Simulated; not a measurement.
# Sc2H4, PBE: a self-consistent calculation at fixed positions

Program: an electronic-structure code (development build), plane waves with its own PAW datasets. The cell is strained, with displaced atoms. It was generated, and needn't be a real material.

## Input

Lengths are in Å, energies in eV and positions fractional. Keys for the starting density, mixing and convergence are left out.

```yaml
crystal:
  lattice:
    - [-2.263453, 0.053191, 2.330438]
    - [2.332693, -0.063109, 2.399678]
    - [-0.1163, 4.889219, -0.009917]
  atoms:
    - { symbol: Sc, position: [0.994614, 0.990669, 0.014296] }
    - { symbol: Sc, position: [0.48842, 0.514847, 0.495872] }
    - { symbol: H, position: [0.979679, 0.509285, 0.257932] }
    - { symbol: H, position: [0.454557, 0.058528, 0.761529] }
    - { symbol: H, position: [0.985817, 0.50498, 0.757585] }
    - { symbol: H, position: [0.48853, 0.024825, 0.26503] }
kpoints:
  mp_grid: { grid: [6, 5, 4], shift: [0.5, 0.5, 0.5] }
magnetization:
  spin_polarized: false
scf:
  occupations: { method: methfessel_paxton, width: 0.2854 }
  lower_state_search: "off"
hamiltonian:
  pseudopotentials: { kind: paw }
  xc: pbe
basis:
  ecutwfc: 420
```

## Result

- Free energy: -4338.8951 eV per cell, -723.1492 eV per atom (its zero depends on the PAW datasets)
- Energy extrapolated to zero smearing: -4338.8944 eV per cell
- Valence electrons: 26
- k-points at the start of the run: 60
- Spin: not polarised

Electrons near each atom are the smooth valence density's integral over a sphere (radii in Å: Sc 1.40, H 0.66). The spheres may overlap, only waves up to 11 Å⁻¹ are summed, and the values aren't ionic charges.

| Atom | Electrons |
|---|---|
| Sc 1 | 9.71 |
| Sc 2 | 9.72 |
| H 3 | 0.73 |
| H 4 | 0.71 |
| H 5 | 0.71 |
| H 6 | 0.73 |

Long-wave Fourier components of the smooth valence density, as its integral over the cell times exp(-iG·r), in electrons:

| h k l | d, Å | Re | Im |
|---|---|---|---|
| 0 0 1 | 4.885 | -0.06 | -0.99 |
| 0 1 0 | 3.344 | -0.04 | 0.72 |
| 1 0 0 | 3.246 | 0.04 | -0.37 |
| 0 1 -1 | 2.809 | 11.6 | 0.20 |
| 1 0 1 | 2.745 | 11.8 | 0.26 |
| 0 1 1 | 2.712 | 11.6 | -0.61 |
| 1 0 -1 | 2.664 | 11.1 | 0.92 |
| 0 0 2 | 2.442 | 7.89 | -0.33 |
| 1 1 0 | 2.364 | 7.67 | 0.39 |
| 1 -1 0 | 2.295 | 7.53 | 0.01 |
| 1 1 -1 | 2.131 | -0.05 | 1.01 |
| 1 -1 1 | 2.118 | 0.25 | -1.27 |
| 1 -1 -1 | 2.039 | -0.11 | -0.42 |
| 0 1 -2 | 2.009 | -0.06 | 1.69 |

This state isn't known to be the ground state.
